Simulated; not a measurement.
# PdCl4Tl2MgCGeAu, r2SCAN +U: a self-consistent calculation at fixed positions

Program: an electronic-structure code (development build), plane waves with its own PAW datasets. The cell is a stack of two films. It was generated, and needn't be a real material.

## Input

Lengths are in Å, energies in eV and positions fractional. Keys for the starting density, mixing and convergence are left out.

```yaml
crystal:
  lattice:
    - [6.476788, 0.025462, -0.003753]
    - [-0.016496, -4.213251, 0.079369]
    - [-0.006131, -0.20013, 10.748118]
  atoms:
    - { symbol: Pd, position: [0.60734, 0.23051, 0.257852] }
    - { symbol: Cl, position: [0.857184, 0.24651, 0.421577] }
    - { symbol: Cl, position: [0.404392, 0.215276, 0.423536] }
    - { symbol: Cl, position: [0.39428, 0.227717, 0.109872] }
    - { symbol: Cl, position: [0.836398, 0.245073, 0.100216] }
    - { symbol: Tl, position: [0.613233, 0.755084, 0.622281] }
    - { symbol: Tl, position: [0.119243, 0.736551, 0.258688] }
    - { symbol: Mg, position: [0.677783, 0.973782, 0.852642] }
    - { symbol: C, position: [0.947023, 0.465117, 0.862849] }
    - { symbol: Ge, position: [0.182036, 0.989282, 0.853836] }
    - { symbol: Au, position: [0.436075, 0.484645, 0.848079] }
kpoints:
  mp_grid: { grid: [3, 4, 2], shift: [0.5, 0.5, 0.5] }
magnetization:
  spin_polarized: true
scf:
  occupations: { method: fermi_dirac }
hamiltonian:
  pseudopotentials: { kind: paw }
  xc: r2scan
  hubbard:
    projectors: all-electron-ortho-atomic
    sites: [{ species: Pd, l: d, u_eff: 1.1 }]
basis:
  ecutwfc: 500
```

## Result

- Free energy: -53880.4252 eV per cell, -4898.2205 eV per atom (its zero depends on the PAW datasets)
- Energy extrapolated to zero smearing: -53880.4007 eV per cell
- Valence electrons: 119
- k-points at the start of the run: 12
- Spin: collinear
- Total spin moment of the cell: about 0.9 μB

Electrons near each atom are the smooth valence density's integral over a sphere (radii in Å: Pd 1.40, Cl 1.28, Tl 1.40, Mg 1.40, C 1.06, Ge 1.40, Au 1.40). The spheres may overlap, only waves up to 11 Å⁻¹ are summed, and the values aren't ionic charges. The spin moments are the program's own, from other spheres that don't overlap.

| Atom | Electrons | Spin moment, μB |
|---|---|---|
| Pd 1 | 17.70 | -0.01 |
| Cl 2 | 6.22 | -0.01 |
| Cl 3 | 6.31 | 0.00 |
| Cl 4 | 6.40 | 0.00 |
| Cl 5 | 6.27 | 0.02 |
| Tl 6 | 11.18 | 0.00 |
| Tl 7 | 11.14 | 0.00 |
| Mg 8 | 8.86 | -0.01 |
| C 9 | 3.11 | 0.98 |
| Ge 10 | 12.55 | -0.10 |
| Au 11 | 17.94 | 0.04 |

Eigenvalues of the Hubbard occupation matrices (spin up; spin down):

- Pd 1 4d: 0.57 0.97 0.98 0.99 0.99; 0.58 0.97 0.98 0.99 0.99

Long-wave Fourier components of the smooth valence density, as its integral over the cell times exp(-iG·r), in electrons:

| h k l | d, Å | Re | Im |
|---|---|---|---|
| 0 0 1 | 10.742 | 15.4 | 0.70 |
| 1 0 0 | 6.477 | -26.7 | 3.63 |
| 1 0 -1 | 5.549 | -6.15 | -1.66 |
| 1 0 1 | 5.544 | 6.11 | -18.0 |
| 0 0 2 | 5.371 | -27.6 | 29.3 |
| 0 1 0 | 4.211 | 4.59 | -15.5 |
| 1 0 -2 | 4.136 | -5.64 | 3.02 |
| 1 0 2 | 4.133 | 20.5 | -0.51 |
| 0 1 1 | 3.971 | -20.7 | -5.96 |
| 0 1 -1 | 3.872 | 21.4 | -4.37 |
| 0 0 3 | 3.581 | -27.9 | 21.9 |
| 1 -1 0 | 3.543 | -1.72 | -9.67 |
| 1 1 0 | 3.518 | 17.1 | 14.4 |
| 1 -1 -1 | 3.397 | 24.5 | -32.0 |

This state isn't known to be the ground state.
